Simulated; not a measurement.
# Sc5HfOs2C8, a composed functional: a self-consistent calculation at fixed positions

Program: an electronic-structure code (development build), plane waves with its own PAW datasets. The cell is a crystal's, with a point defect. It was generated, and needn't be a real material.

## Input

Lengths are in Å, energies in eV and positions fractional. Keys for the starting density, mixing and convergence are left out.

```yaml
crystal:
  lattice:
    - [0.027161, 4.321216, 0.162817]
    - [6.282108, -2.12187, -0.073413]
    - [1.693908, -0.222703, -6.454409]
  atoms:
    - { symbol: Sc, position: [0.508703, 0.995909, 0.994978] }
    - { symbol: Sc, position: [0.490734, 0.999045, 0.501447] }
    - { symbol: Sc, position: [0.194429, 0.381604, 0.904479] }
    - { symbol: Hf, position: [0.812644, 0.617973, 0.099958] }
    - { symbol: Sc, position: [0.192039, 0.388154, 0.402567] }
    - { symbol: Sc, position: [0.801107, 0.620084, 0.597762] }
    - { symbol: Os, position: [0.999911, 0.000907, 0.739752] }
    - { symbol: Os, position: [0.997361, 0.003407, 0.26615] }
    - { symbol: C, position: [0.789246, 0.259932, 0.682099] }
    - { symbol: C, position: [0.526186, 0.740834, 0.314628] }
    - { symbol: C, position: [0.208344, 0.747404, 0.312104] }
    - { symbol: C, position: [0.468165, 0.257778, 0.686898] }
    - { symbol: C, position: [0.53441, 0.742822, 0.817555] }
    - { symbol: C, position: [0.783247, 0.265639, 0.185478] }
    - { symbol: C, position: [0.46576, 0.259959, 0.186981] }
    - { symbol: C, position: [0.211113, 0.745807, 0.807461] }
kpoints:
  mp_grid: { grid: [5, 3, 3], shift: [0.0, 0.0, 0.0] }
magnetization:
  spin_polarized: false
scf:
  occupations: { method: fermi_dirac }
  lower_state_search: "off"
hamiltonian:
  pseudopotentials: { kind: paw }
  xc:
    exchange: { pbe: { weight: 1.0, kappa: 0.955, mu: 0.1569 } }
    correlation: pbesol
total_charge: -1
basis:
  ecutwfc: 420
```

## Result

- Free energy: -50851.6154 eV per cell, -3178.2260 eV per atom (its zero depends on the PAW datasets)
- Energy extrapolated to zero smearing: -50851.5196 eV per cell
- Valence electrons: 146
- k-points at the start of the run: 23
- Spin: not polarised

Electrons near each atom are the smooth valence density's integral over a sphere (radii in Å: Sc 1.40, Hf 1.40, Os 1.40, C 1.06). The spheres may overlap, only waves up to 11 Å⁻¹ are summed, and the values aren't ionic charges.

| Atom | Electrons |
|---|---|
| Sc 1 | 10.21 |
| Sc 2 | 10.33 |
| Sc 3 | 10.10 |
| Hf 4 | 24.49 |
| Sc 5 | 10.17 |
| Sc 6 | 10.17 |
| Os 7 | 15.45 |
| Os 8 | 15.40 |
| C 9 | 4.33 |
| C 10 | 4.34 |
| C 11 | 4.38 |
| C 12 | 4.32 |
| C 13 | 4.34 |
| C 14 | 4.40 |
| C 15 | 4.38 |
| C 16 | 4.34 |

Long-wave Fourier components of the smooth valence density, as its integral over the cell times exp(-iG·r), in electrons:

| h k l | d, Å | Re | Im |
|---|---|---|---|
| 0 0 1 | 6.443 | 8.82 | -7.96 |
| 0 1 0 | 6.089 | 6.87 | 9.64 |
| 0 1 1 | 5.122 | -4.88 | 13.9 |
| 1 0 0 | 4.105 | 14.7 | 11.7 |
| 1 -1 0 | 4.026 | 14.8 | -11.4 |
| 0 1 -1 | 3.953 | -14.1 | 0.52 |
| 1 -1 -1 | 3.676 | 8.20 | -6.33 |
| 1 0 1 | 3.486 | 8.56 | 6.21 |
| 1 0 -1 | 3.438 | -4.27 | 12.6 |
| 0 0 2 | 3.222 | -7.09 | -10.2 |
| 0 1 2 | 3.203 | -4.23 | 11.7 |
| 1 -1 1 | 3.202 | -4.62 | -10.0 |
| 0 2 1 | 3.070 | -7.67 | -9.18 |
| 0 2 0 | 3.045 | 16.1 | -10.7 |

This state isn't known to be the ground state.
